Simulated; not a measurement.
# V2F4, PBEsol: a self-consistent calculation at fixed positions

Program: an electronic-structure code (development build), plane waves with its own PAW datasets. The cell is a known structure type with other elements put in, at an estimated volume. It was generated, and needn't be a real material.

## Input

Lengths are in Å, energies in eV and positions fractional. Keys for the starting density, mixing and convergence are left out.

```yaml
crystal:
  lattice:
    - [4.9156626, 0.0, 0.0]
    - [0.0, 4.9156626, 0.0]
    - [0.0, 0.0, 3.23131905]
  atoms:
    - { symbol: V, position: [0.0, 0.0, 0.0], spin: 3.0 }
    - { symbol: V, position: [0.5, 0.5, 0.5], spin: 3.0 }
    - { symbol: F, position: [0.304, 0.304, 0.0] }
    - { symbol: F, position: [0.696, 0.696, 0.0] }
    - { symbol: F, position: [0.804, 0.196, 0.5] }
    - { symbol: F, position: [0.196, 0.804, 0.5] }
kpoints:
  mp_grid: { grid: [4, 4, 6], shift: [0.5, 0.5, 0.5] }
magnetization:
  spin_polarized: true
scf:
  occupations: { method: fermi_dirac }
hamiltonian:
  pseudopotentials: { kind: paw }
  xc: pbesol
basis:
  ecutwfc: 420
```

## Result

- Free energy: -8975.2687 eV per cell, -1495.8781 eV per atom (its zero depends on the PAW datasets)
- Energy extrapolated to zero smearing: -8975.2650 eV per cell
- Valence electrons: 54
- k-points at the start of the run: 9
- Spin: collinear
- Total spin moment of the cell: about 6.0 μB

Electrons near each atom are the smooth valence density's integral over a sphere (radii in Å: V 1.40, F 0.96). The spheres may overlap, only waves up to 11 Å⁻¹ are summed, and the values aren't ionic charges. The spin moments are the program's own, from other spheres that don't overlap.

| Atom | Electrons | Spin moment, μB |
|---|---|---|
| V 1 | 12.14 | 2.27 |
| V 2 | 12.14 | 2.27 |
| F 3 | 6.71 | 0.02 |
| F 4 | 6.71 | 0.02 |
| F 5 | 6.71 | 0.02 |
| F 6 | 6.71 | 0.02 |

Long-wave Fourier components of the smooth valence density, as its integral over the cell times exp(-iG·r), in electrons:

| h k l | d, Å | Re | Im |
|---|---|---|---|
| 1 1 0 | 3.476 | 20.8 | 0.00 |
| 1 -1 0 | 3.476 | 20.8 | 0.00 |
| 0 1 1 | 2.700 | 8.71 | 0.00 |
| 0 1 -1 | 2.700 | 8.71 | 0.00 |
| 1 0 1 | 2.700 | 8.71 | 0.00 |
| 1 0 -1 | 2.700 | 8.71 | 0.00 |
| 0 2 0 | 2.458 | -0.50 | 0.00 |
| 2 0 0 | 2.458 | -0.50 | 0.00 |
| 1 1 1 | 2.367 | -16.6 | 0.00 |
| 1 1 -1 | 2.367 | -16.6 | 0.00 |
| 1 -1 1 | 2.367 | 16.6 | 0.00 |
| 1 -1 -1 | 2.367 | 16.6 | 0.00 |
| 1 2 0 | 2.198 | 10.4 | 0.00 |
| 1 -2 0 | 2.198 | -10.4 | 0.00 |

This state isn't known to be the ground state.
